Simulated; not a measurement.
# HgS4Cd, a composed functional: a self-consistent calculation at fixed positions

Program: an electronic-structure code (development build), plane waves with its own PAW datasets. The cell is a known structure type with other elements put in, at an estimated volume, with no exact symmetry. It was generated, and needn't be a real material.

## Input

Lengths are in Å, energies in eV and positions fractional. Keys for the starting density, mixing and convergence are left out.

```yaml
crystal:
  lattice:
    - [-0.01561115, -0.05005136, 4.23091988]
    - [5.54112477, -5.66902668, 2.16111453]
    - [5.85273413, 5.96502489, -2.20250356]
  atoms:
    - { symbol: Hg, position: [0.999917, 0.993905, 0.017093] }
    - { symbol: S, position: [0.433554, 0.006638, 0.288942] }
    - { symbol: S, position: [0.551548, 0.281146, 0.962278] }
    - { symbol: S, position: [0.140769, 0.973128, 0.703883] }
    - { symbol: S, position: [0.854386, 0.711643, 0.998665] }
    - { symbol: Cd, position: [0.769985, 0.511857, 0.50184] }
kpoints:
  mp_grid: { grid: [5, 3, 2], shift: [0.5, 0.5, 0.0] }
magnetization:
  spin_polarized: false
scf:
  occupations: { method: fermi_dirac }
  lower_state_search: "off"
hamiltonian:
  pseudopotentials: { kind: paw }
  xc: { exchange: { rpbe: 0.63, rpw86: 0.37 }, correlation: lyp }
basis:
  ecutwfc: 420
```

## Result

- Free energy: -25748.3021 eV per cell, -4291.3837 eV per atom (its zero depends on the PAW datasets)
- Energy extrapolated to zero smearing: -25747.9961 eV per cell
- Valence electrons: 64
- k-points at the start of the run: 16
- Spin: not polarised

Electrons near each atom are the smooth valence density's integral over a sphere (radii in Å: Hg 1.40, S 1.32, Cd 1.40). The spheres may overlap, only waves up to 11 Å⁻¹ are summed, and the values aren't ionic charges.

| Atom | Electrons |
|---|---|
| Hg 1 | 18.46 |
| S 2 | 4.86 |
| S 3 | 4.85 |
| S 4 | 4.77 |
| S 5 | 4.87 |
| Cd 6 | 18.47 |

Long-wave Fourier components of the smooth valence density, as its integral over the cell times exp(-iG·r), in electrons:

| h k l | d, Å | Re | Im |
|---|---|---|---|
| 0 0 1 | 8.331 | 7.54 | -0.53 |
| 0 1 0 | 7.913 | 8.16 | 2.70 |
| 0 1 -1 | 5.785 | 29.9 | 1.66 |
| 0 1 1 | 5.691 | 30.1 | -3.15 |
| 0 0 2 | 4.165 | 31.4 | -2.11 |
| 1 1 -1 | 4.003 | 16.0 | 16.8 |
| 1 0 -1 | 3.973 | 11.1 | -13.3 |
| 1 1 0 | 3.957 | 9.61 | -13.8 |
| 0 2 0 | 3.957 | 30.6 | -0.57 |
| 1 0 0 | 3.944 | 14.5 | 15.2 |
| 0 1 -2 | 3.711 | -10.2 | 4.93 |
| 0 1 2 | 3.661 | -6.23 | -1.60 |
| 0 2 -1 | 3.597 | -6.87 | 5.04 |
| 0 2 1 | 3.552 | -9.61 | 0.45 |

This state isn't known to be the ground state.
